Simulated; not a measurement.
# Zn2Li2, PBE: a self-consistent calculation at fixed positions

Program: an electronic-structure code (development build), plane waves with its own PAW datasets. The cell is strained, with displaced atoms. It was generated, and needn't be a real material.

## Input

Lengths are in Å, energies in eV and positions fractional. Keys for the starting density, mixing and convergence are left out.

```yaml
crystal:
  lattice:
    - [0.042659, 3.089255, 3.113632]
    - [3.162982, -0.001158, 3.157448]
    - [3.10982, 3.07991, 0.052004]
  atoms:
    - { symbol: Zn, position: [0.501401, 0.486913, 0.518366] }
    - { symbol: Zn, position: [0.732717, 0.742026, 0.78966] }
    - { symbol: Li, position: [0.015634, 0.967291, 0.021895] }
    - { symbol: Li, position: [0.243817, 0.275498, 0.240958] }
kpoints:
  mp_grid: { grid: [5, 5, 5], shift: [0.0, 0.0, 0.0] }
magnetization:
  spin_polarized: false
scf:
  occupations: { method: gaussian, width: 0.0121 }
  lower_state_search: "off"
hamiltonian:
  pseudopotentials: { kind: paw }
  xc: pbe
basis:
  ecutwfc: 420
```

## Result

- Free energy: -7048.2153 eV per cell, -1762.0538 eV per atom (its zero depends on the PAW datasets)
- Energy extrapolated to zero smearing: -7048.2152 eV per cell
- Valence electrons: 30
- k-points at the start of the run: 63
- Spin: not polarised

Electrons near each atom are the smooth valence density's integral over a sphere (radii in Å: Zn 1.40, Li 1.40). The spheres may overlap, only waves up to 11 Å⁻¹ are summed, and the values aren't ionic charges.

| Atom | Electrons |
|---|---|
| Zn 1 | 11.23 |
| Zn 2 | 11.23 |
| Li 3 | 2.78 |
| Li 4 | 2.80 |

Long-wave Fourier components of the smooth valence density, as the integral over the cell of the density times exp(-iG·r), in electrons:

| h k l | d, Å | Re | Im |
|---|---|---|---|
| 0 1 0 | 3.620 | -8.02 | 6.88 |
| 1 1 1 | 3.619 | -7.90 | -6.84 |
| 1 0 0 | 3.554 | -8.09 | 6.97 |
| 0 0 1 | 3.539 | -4.69 | 7.62 |
| 0 1 1 | 3.114 | 0.17 | 1.75 |
| 1 1 0 | 3.108 | 0.09 | -0.30 |
| 1 0 1 | 3.085 | -0.03 | -0.49 |
| 1 2 1 | 2.235 | 16.9 | -0.08 |
| 1 -1 0 | 2.195 | 16.6 | -0.38 |
| 2 1 1 | 2.193 | 16.7 | -0.46 |
| 1 1 2 | 2.188 | 16.2 | -3.61 |
| 0 1 -1 | 2.187 | 16.1 | 3.53 |
| 1 0 -1 | 2.167 | 16.1 | 3.12 |
| 0 2 1 | 1.893 | -5.19 | -4.50 |

This state isn't known to be the ground state.
